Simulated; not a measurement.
# C2, r2SCAN: a self-consistent calculation at fixed positions

Program: an electronic-structure code (development build), plane waves with its own PAW datasets. The cell is a known structure type with other elements put in, then strained and with its atoms displaced. It was generated, and needn't be a real material.

## Input

Lengths are in Å, energies in eV and positions fractional. Keys for the starting density, mixing and convergence are left out.

```yaml
crystal:
  lattice:
    - [1.122866, 1.967032, 0.047548]
    - [-1.124304, 1.967862, 0.041635]
    - [0.009259, 0.080625, 3.575659]
  atoms:
    - { symbol: C, position: [0.328081, 0.348891, 0.255351] }
    - { symbol: C, position: [0.662171, 0.715666, 0.762889] }
kpoints:
  mp_grid: { grid: [9, 9, 5], shift: [0.0, 0.0, 0.0] }
magnetization:
  spin_polarized: false
scf:
  occupations: { method: fermi_dirac }
  lower_state_search: "off"
hamiltonian:
  pseudopotentials: { kind: paw }
  xc: r2scan
basis:
  ecutwfc: 500
```

## Result

- Free energy: -493.7443 eV per cell, -246.8722 eV per atom (its zero depends on the PAW datasets)
- Energy extrapolated to zero smearing: -493.7298 eV per cell
- Valence electrons: 8
- k-points at the start of the run: 203
- Spin: not polarised

Electrons near each atom are the smooth valence density's integral over a sphere (radii in Å: C 1.06). The spheres may overlap, only waves up to 11 Å⁻¹ are summed, and the values aren't ionic charges.

| Atom | Electrons |
|---|---|
| C 1 | 3.24 |
| C 2 | 3.24 |

Long-wave Fourier components of the smooth valence density, as its integral over the cell times exp(-iG·r), in electrons:

| h k l | d, Å | Re | Im |
|---|---|---|---|
| 0 0 1 | 3.573 | 0.12 | -0.01 |
| 1 1 0 | 1.966 | -1.16 | 0.20 |
| 0 1 0 | 1.952 | -0.78 | 0.16 |
| 1 0 0 | 1.950 | -0.97 | -0.03 |
| 0 0 2 | 1.786 | -1.50 | 0.17 |
| 1 1 1 | 1.756 | 1.13 | -0.26 |
| 1 0 1 | 1.732 | -1.21 | 0.03 |
| 0 1 1 | 1.726 | -1.21 | 0.32 |
| 0 1 -1 | 1.700 | 1.15 | -0.17 |
| 1 0 -1 | 1.693 | 1.07 | 0.09 |
| 1 1 -1 | 1.690 | -1.02 | 0.12 |
| 1 1 2 | 1.353 | 0.25 | -0.07 |
| 1 0 2 | 1.335 | 0.19 | -0.02 |
| 0 1 2 | 1.330 | 0.15 | -0.05 |

This state isn't known to be the ground state.
